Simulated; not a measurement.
# Sc20Pb12H, r2SCAN: a self-consistent calculation at fixed positions

Program: an electronic-structure code (development build), plane waves with its own PAW datasets. The cell is a crystal's, with a point defect. It was generated, and needn't be a real material.

## Input

Lengths are in Å, energies in eV and positions fractional. Keys for the starting density, mixing and convergence are left out.

```yaml
crystal:
  lattice:
    - [8.463496, -0.038136, -0.021573]
    - [-4.280464, 7.073131, 6.122734]
    - [4.249085, -7.037511, 6.058747]
  atoms:
    - { symbol: Sc, position: [0.333956, 0.832655, 0.165019] }
    - { symbol: Sc, position: [0.33403, 0.336096, 0.666725] }
    - { symbol: Sc, position: [0.663434, 0.411954, 0.080389] }
    - { symbol: Sc, position: [0.663382, 0.912073, 0.584109] }
    - { symbol: Sc, position: [0.664299, 0.659609, 0.331793] }
    - { symbol: Sc, position: [0.667864, 0.162062, 0.826848] }
    - { symbol: Sc, position: [0.329112, 0.083715, 0.421886] }
    - { symbol: Sc, position: [0.329754, 0.583239, 0.916025] }
    - { symbol: Pb, position: [0.610552, 0.12568, 0.124947] }
    - { symbol: Pb, position: [0.603419, 0.625344, 0.626107] }
    - { symbol: Pb, position: [0.605659, 0.677154, 0.06726] }
    - { symbol: Pb, position: [0.607209, 0.178347, 0.572506] }
    - { symbol: Pb, position: [0.998669, 0.930231, 0.327117] }
    - { symbol: Pb, position: [0.994853, 0.426213, 0.817654] }
    - { symbol: Pb, position: [0.390257, 0.376332, 0.373125] }
    - { symbol: Pb, position: [0.39417, 0.871061, 0.876639] }
    - { symbol: Pb, position: [0.39174, 0.822468, 0.423304] }
    - { symbol: Pb, position: [0.39701, 0.324794, 0.931523] }
    - { symbol: Pb, position: [0.994028, 0.570414, 0.179655] }
    - { symbol: Pb, position: [0.993217, 0.063927, 0.680433] }
    - { symbol: Sc, position: [0.23963, 0.126801, 0.12823] }
    - { symbol: Sc, position: [0.244344, 0.626505, 0.624923] }
    - { symbol: Sc, position: [0.238396, 0.493092, 0.255381] }
    - { symbol: Sc, position: [0.236155, 0.994035, 0.754514] }
    - { symbol: Sc, position: [0.996258, 0.247403, 0.008643] }
    - { symbol: Sc, position: [0.00235, 0.754665, 0.503475] }
    - { symbol: Sc, position: [0.75401, 0.376285, 0.375283] }
    - { symbol: Sc, position: [0.757135, 0.877556, 0.875462] }
    - { symbol: Sc, position: [0.756645, 0.00891, 0.244134] }
    - { symbol: Sc, position: [0.758957, 0.506278, 0.74341] }
    - { symbol: Sc, position: [0.996819, 0.251178, 0.500328] }
    - { symbol: Sc, position: [0.99956, 0.755383, 0.996533] }
    - { symbol: H, position: [0.967166, 0.784399, 0.78982] }
kpoints:
  mp_grid: { grid: [3, 2, 2], shift: [0.0, 0.0, 0.0] }
magnetization:
  spin_polarized: false
scf:
  occupations: { method: gaussian, width: 0.0128 }
  lower_state_search: "off"
hamiltonian:
  pseudopotentials: { kind: paw }
  xc: r2scan
basis:
  ecutwfc: 500
```

## Result

- Free energy: -185896.5416 eV per cell, -5633.2285 eV per atom (its zero depends on the PAW datasets)
- Energy extrapolated to zero smearing: -185896.5408 eV per cell
- Valence electrons: 389
- k-points at the start of the run: 8
- Spin: not polarised

Electrons near each atom are the smooth valence density's integral over a sphere (radii in Å: Sc 1.40, Pb 1.40, H 0.66). The spheres may overlap, only waves up to 11 Å⁻¹ are summed, and the values aren't ionic charges.

| Atom | Electrons |
|---|---|
| Sc 1 | 9.60 |
| Sc 2 | 9.57 |
| Sc 3 | 9.60 |
| Sc 4 | 9.60 |
| Sc 5 | 9.59 |
| Sc 6 | 9.60 |
| Sc 7 | 9.59 |
| Sc 8 | 9.60 |
| Pb 9 | 12.43 |
| Pb 10 | 12.43 |
| Pb 11 | 12.40 |
| Pb 12 | 12.41 |
| Pb 13 | 12.41 |
| Pb 14 | 12.41 |
| Pb 15 | 12.43 |
| Pb 16 | 12.43 |
| Pb 17 | 12.41 |
| Pb 18 | 12.40 |
| Pb 19 | 12.41 |
| Pb 20 | 12.44 |
| Sc 21 | 9.44 |
| Sc 22 | 9.46 |
| Sc 23 | 9.42 |
| Sc 24 | 9.43 |
| Sc 25 | 9.43 |
| Sc 26 | 9.46 |
| Sc 27 | 9.46 |
| Sc 28 | 9.55 |
| Sc 29 | 9.43 |
| Sc 30 | 9.44 |
| Sc 31 | 9.44 |
| Sc 32 | 9.44 |
| H 33 | 0.62 |

Long-wave Fourier components of the smooth valence density, as its integral over the cell times exp(-iG·r), in electrons:

| h k l | d, Å | Re | Im |
|---|---|---|---|
| 0 1 0 | 9.237 | 0.43 | 1.08 |
| 0 0 1 | 9.183 | -0.16 | 1.39 |
| 1 -1 1 | 7.282 | -24.7 | 1.28 |
| 1 0 0 | 7.223 | -23.1 | 1.64 |
| 0 1 -1 | 7.036 | -21.8 | -0.68 |
| 1 -1 0 | 6.967 | 0.91 | 0.33 |
| 1 0 1 | 6.934 | -2.12 | 1.89 |
| 0 1 1 | 6.091 | -3.19 | 1.22 |
| 1 -2 1 | 4.978 | 2.14 | 3.59 |
| 1 -1 2 | 4.949 | 2.34 | 0.38 |
| 1 1 0 | 4.928 | 3.76 | 0.82 |
| 1 0 -1 | 4.924 | 0.81 | 0.20 |
| 1 -2 0 | 4.689 | -1.25 | -0.21 |
| 1 -1 -1 | 4.659 | -0.63 | 0.23 |

This state isn't known to be the ground state.
